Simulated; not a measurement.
# Ti2Cl6, PBE: a self-consistent calculation at fixed positions

Program: an electronic-structure code (development build), plane waves with its own PAW datasets. The cell is a known structure type with other elements put in, at an estimated volume. It was generated, and needn't be a real material.

## Input

Lengths are in Å, energies in eV and positions fractional. Keys for the starting density, mixing and convergence are left out.

```yaml
crystal:
  lattice:
    - [3.019719, 4.83046, 0.0]
    - [3.019719, -4.83046, 0.0]
    - [-1.944021, 0.0, -5.936652]
  atoms:
    - { symbol: Ti, position: [0.1417, 0.8583, 0.0] }
    - { symbol: Ti, position: [0.8583, 0.1417, 0.0] }
    - { symbol: Cl, position: [0.449, 0.109, 0.777] }
    - { symbol: Cl, position: [0.891, 0.551, 0.223] }
    - { symbol: Cl, position: [0.551, 0.891, 0.223] }
    - { symbol: Cl, position: [0.109, 0.449, 0.777] }
    - { symbol: Cl, position: [0.734, 0.734, 0.726] }
    - { symbol: Cl, position: [0.266, 0.266, 0.274] }
kpoints:
  mp_grid: { grid: [4, 4, 3], shift: [0.0, 0.0, 0.0] }
magnetization:
  spin_polarized: false
scf:
  occupations: { method: cold, width: 0.0748 }
  lower_state_search: "off"
hamiltonian:
  pseudopotentials: { kind: paw }
  xc: pbe
basis:
  ecutwfc: 420
```

## Result

- Free energy: -11488.2060 eV per cell, -1436.0257 eV per atom (its zero depends on the PAW datasets)
- Energy extrapolated to zero smearing: -11488.2069 eV per cell
- Valence electrons: 66
- k-points at the start of the run: 17
- Spin: not polarised

Electrons near each atom are the smooth valence density's integral over a sphere (radii in Å: Ti 1.40, Cl 1.28). The spheres may overlap, only waves up to 11 Å⁻¹ are summed, and the values aren't ionic charges.

| Atom | Electrons |
|---|---|
| Ti 1 | 10.96 |
| Ti 2 | 10.96 |
| Cl 3 | 6.24 |
| Cl 4 | 6.24 |
| Cl 5 | 6.24 |
| Cl 6 | 6.24 |
| Cl 7 | 6.25 |
| Cl 8 | 6.25 |

Long-wave Fourier components of the smooth valence density, as its integral over the cell times exp(-iG·r), in electrons:

| h k l | d, Å | Re | Im |
|---|---|---|---|
| 0 0 1 | 5.937 | 22.6 | 0.00 |
| 0 1 0 | 4.934 | 9.03 | 0.00 |
| 1 0 0 | 4.934 | 9.03 | 0.00 |
| 1 -1 0 | 4.830 | -4.73 | 0.00 |
| 0 1 -1 | 4.420 | 11.8 | 0.00 |
| 1 0 -1 | 4.420 | 11.8 | 0.00 |
| 1 -1 1 | 3.747 | -6.29 | 0.00 |
| 1 -1 -1 | 3.747 | -6.29 | 0.00 |
| 0 1 1 | 3.377 | 9.23 | 0.00 |
| 1 0 1 | 3.377 | 9.23 | 0.00 |
| 1 1 -1 | 2.971 | 16.8 | 0.00 |
| 0 0 2 | 2.968 | -5.10 | 0.00 |
| 0 1 -2 | 2.911 | 6.63 | 0.00 |
| 1 0 -2 | 2.911 | 6.63 | 0.00 |

This state isn't known to be the ground state.
